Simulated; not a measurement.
# BeTe, a composed functional: a self-consistent calculation at fixed positions

Program: an electronic-structure code (development build), plane waves with its own PAW datasets. The cell matches entry 9008838 of the Crystallography Open Database, at 1.021 times its volume per atom.

## Input

Lengths are in Å, energies in eV and positions fractional. Keys for the starting density, mixing and convergence are left out.

```yaml
crystal:
  lattice:
    - [0.0, 2.78927425, 2.78927425]
    - [2.78927425, 0.0, 2.78927425]
    - [2.78927425, 2.78927425, 0.0]
  atoms:
    - { symbol: Be, position: [0.0, 0.0, 0.0] }
    - { symbol: Te, position: [0.25, 0.25, 0.25] }
kpoints:
  mp_grid: { grid: [6, 6, 6], shift: [0.0, 0.0, 0.0] }
magnetization:
  spin_polarized: false
scf:
  occupations: { method: fermi_dirac }
  lower_state_search: "off"
hamiltonian:
  pseudopotentials: { kind: paw }
  xc:
    exchange: { pbe: { weight: 1.0, kappa: 0.681, mu: 0.1095 } }
    correlation: lyp
basis:
  ecutwfc: 420
```

## Result

- Free energy: -6963.0877 eV per cell, -3481.5439 eV per atom (its zero depends on the PAW datasets)
- Energy extrapolated to zero smearing: -6963.0877 eV per cell
- Valence electrons: 18
- k-points at the start of the run: 16
- Spin: not polarised

Electrons near each atom are the smooth valence density's integral over a sphere (radii in Å: Be 1.31, Te 1.40). The spheres may overlap, only waves up to 11 Å⁻¹ are summed, and the values aren't ionic charges.

| Atom | Electrons |
|---|---|
| Be 1 | 1.99 |
| Te 2 | 14.33 |

Long-wave Fourier components of the smooth valence density, as its integral over the cell times exp(-iG·r), in electrons:

| h k l | d, Å | Re | Im |
|---|---|---|---|
| 0 0 1 | 3.221 | 0.68 | -10.0 |
| 0 1 0 | 3.221 | 0.68 | -10.0 |
| 1 0 0 | 3.221 | 0.68 | -10.0 |
| 1 1 1 | 3.221 | 0.68 | 10.0 |
| 0 1 1 | 2.789 | -8.37 | 0.00 |
| 1 0 1 | 2.789 | -8.37 | 0.00 |
| 1 1 0 | 2.789 | -8.37 | 0.00 |
| 0 1 -1 | 1.972 | 5.89 | 0.00 |
| 1 0 -1 | 1.972 | 5.89 | 0.00 |
| 1 1 2 | 1.972 | 5.89 | 0.00 |
| 1 2 1 | 1.972 | 5.89 | 0.00 |
| 1 -1 0 | 1.972 | 5.89 | 0.00 |
| 2 1 1 | 1.972 | 5.89 | 0.00 |
| 0 1 2 | 1.682 | -0.10 | 4.58 |

This state isn't known to be the ground state.
